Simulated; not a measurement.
# As2Mn2RbHg, PBE: a self-consistent calculation at fixed positions

Program: an electronic-structure code (development build), plane waves with its own PAW datasets. The cell is a crystal's, with a point defect. It was generated, and needn't be a real material.

## Input

Lengths are in Å, energies in eV and positions fractional. Keys for the starting density, mixing and convergence are left out.

```yaml
crystal:
  lattice:
    - [4.176003, 0.051258, 0.005612]
    - [0.051258, 4.071346, 0.092475]
    - [0.010284, 0.169482, 7.783077]
  atoms:
    - { symbol: As, position: [0.002934, 0.501155, 0.193756] }
    - { symbol: As, position: [0.523978, 0.987346, 0.815535] }
    - { symbol: Mn, position: [0.979519, 0.984069, 0.00963] }
    - { symbol: Mn, position: [0.505097, 0.480916, 0.002773] }
    - { symbol: Rb, position: [0.986714, 0.492111, 0.6433] }
    - { symbol: Hg, position: [0.515444, 0.019833, 0.341723] }
kpoints:
  mp_grid: { grid: [4, 5, 3], shift: [0.5, 0.0, 0.5] }
magnetization:
  spin_polarized: false
scf:
  occupations: { method: fermi_dirac }
  lower_state_search: "off"
hamiltonian:
  pseudopotentials: { kind: paw }
  xc: pbe
basis:
  ecutwfc: 420
```

## Result

- Free energy: -34589.8404 eV per cell, -5764.9734 eV per atom (its zero depends on the PAW datasets)
- Energy extrapolated to zero smearing: -34589.6654 eV per cell
- Valence electrons: 89
- k-points at the start of the run: 30
- Spin: not polarised

Electrons near each atom are the smooth valence density's integral over a sphere (radii in Å: As 1.40, Mn 1.40, Rb 1.40, Hg 1.40). The spheres may overlap, only waves up to 11 Å⁻¹ are summed, and the values aren't ionic charges.

| Atom | Electrons |
|---|---|
| As 1 | 14.12 |
| As 2 | 14.18 |
| Mn 3 | 14.45 |
| Mn 4 | 14.42 |
| Rb 5 | 7.54 |
| Hg 6 | 18.53 |

Long-wave Fourier components of the smooth valence density, as its integral over the cell times exp(-iG·r), in electrons:

| h k l | d, Å | Re | Im |
|---|---|---|---|
| 0 0 1 | 7.777 | 23.7 | -10.8 |
| 1 0 0 | 4.175 | -9.63 | 5.54 |
| 0 1 0 | 4.067 | 9.52 | -1.37 |
| 0 0 2 | 3.889 | -0.31 | 7.57 |
| 1 0 1 | 3.681 | 3.17 | -3.78 |
| 1 0 -1 | 3.676 | 4.82 | 6.70 |
| 0 1 1 | 3.672 | -6.02 | 5.66 |
| 0 1 -1 | 3.540 | -2.02 | -3.08 |
| 1 1 0 | 2.950 | -15.7 | 6.41 |
| 1 -1 0 | 2.878 | -15.2 | 0.64 |
| 0 1 2 | 2.875 | -2.44 | 27.2 |
| 1 0 2 | 2.848 | 1.16 | -28.6 |
| 1 0 -2 | 2.843 | 4.70 | 29.0 |
| 1 1 1 | 2.790 | 23.3 | 8.53 |

This state isn't known to be the ground state.
